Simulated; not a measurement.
# CuEuO2, HSE06: a self-consistent calculation at fixed positions

Program: an electronic-structure code (development build), plane waves with its own PAW datasets. The cell matches entry 9008173 of the Crystallography Open Database, at 1.024 times its volume per atom.

## Input

Lengths are in Å, energies in eV and positions fractional. Keys for the starting density, mixing and convergence are left out.

```yaml
crystal:
  lattice:
    - [1.829665, 3.169071, 0.0]
    - [-1.829665, 3.169071, 0.0]
    - [0.0, -2.112714, 5.735975]
  atoms:
    - { symbol: Cu, position: [0.0, 0.0, 0.0], spin: 1.0 }
    - { symbol: Eu, position: [0.5, 0.5, 0.5], spin: -7.0 }
    - { symbol: O, position: [0.108, 0.108, 0.324] }
    - { symbol: O, position: [0.892, 0.892, 0.676] }
kpoints:
  mp_grid: { grid: [4, 4, 2], shift: [0, 0, 0] }
magnetization:
  spin_polarized: true
scf:
  occupations: { method: methfessel_paxton, width: 0.0187 }
hamiltonian:
  pseudopotentials: { kind: paw }
  xc: hse06
basis:
  ecutwfc: 420
```

## Result

The hybrid ran on the mesh above. Its free energy and density were then corrected to a 6×6×3 mesh, by adding the change that a PBE run showed between the two meshes.

- Free energy: -16530.6072 eV per cell, -4132.6518 eV per atom (its zero depends on the PAW datasets)
- Valence electrons: 48
- k-points at the start of the run: 14
- Spin: collinear
- Total spin moment of the cell: about -6.0 μB

Electrons near each atom are the smooth valence density's integral over a sphere (radii in Å: Cu 1.40, Eu 1.40, O 0.95). The spheres may overlap, only waves up to 11 Å⁻¹ are summed, and the values aren't ionic charges. The spin moments are the program's own, from other spheres that don't overlap.

| Atom | Electrons | Spin moment, μB |
|---|---|---|
| Cu 1 | 18.87 | 0.01 |
| Eu 2 | 14.68 | -5.92 |
| O 3 | 5.75 | 0.04 |
| O 4 | 5.75 | 0.04 |

Long-wave Fourier components of the smooth valence density, as its integral over the cell times exp(-iG·r), in electrons:

| h k l | d, Å | Re | Im |
|---|---|---|---|
| 0 0 1 | 5.736 | -1.59 | 0.00 |
| 0 1 0 | 3.117 | 12.2 | 0.00 |
| 1 0 0 | 3.117 | 12.2 | 0.00 |
| 1 1 -1 | 3.117 | 12.2 | 0.00 |
| 0 1 -1 | 2.974 | 25.9 | 0.00 |
| 1 0 -1 | 2.974 | 25.9 | 0.00 |
| 1 1 0 | 2.974 | 25.9 | 0.00 |
| 0 0 2 | 2.868 | 18.3 | 0.00 |
| 0 1 1 | 2.551 | 14.3 | 0.00 |
| 1 0 1 | 2.551 | 14.3 | 0.00 |
| 1 1 -2 | 2.551 | 14.3 | 0.00 |
| 0 1 -2 | 2.331 | -1.72 | 0.00 |
| 1 0 -2 | 2.331 | -1.72 | 0.00 |
| 1 1 1 | 2.331 | -1.72 | 0.00 |

This state isn't known to be the ground state.
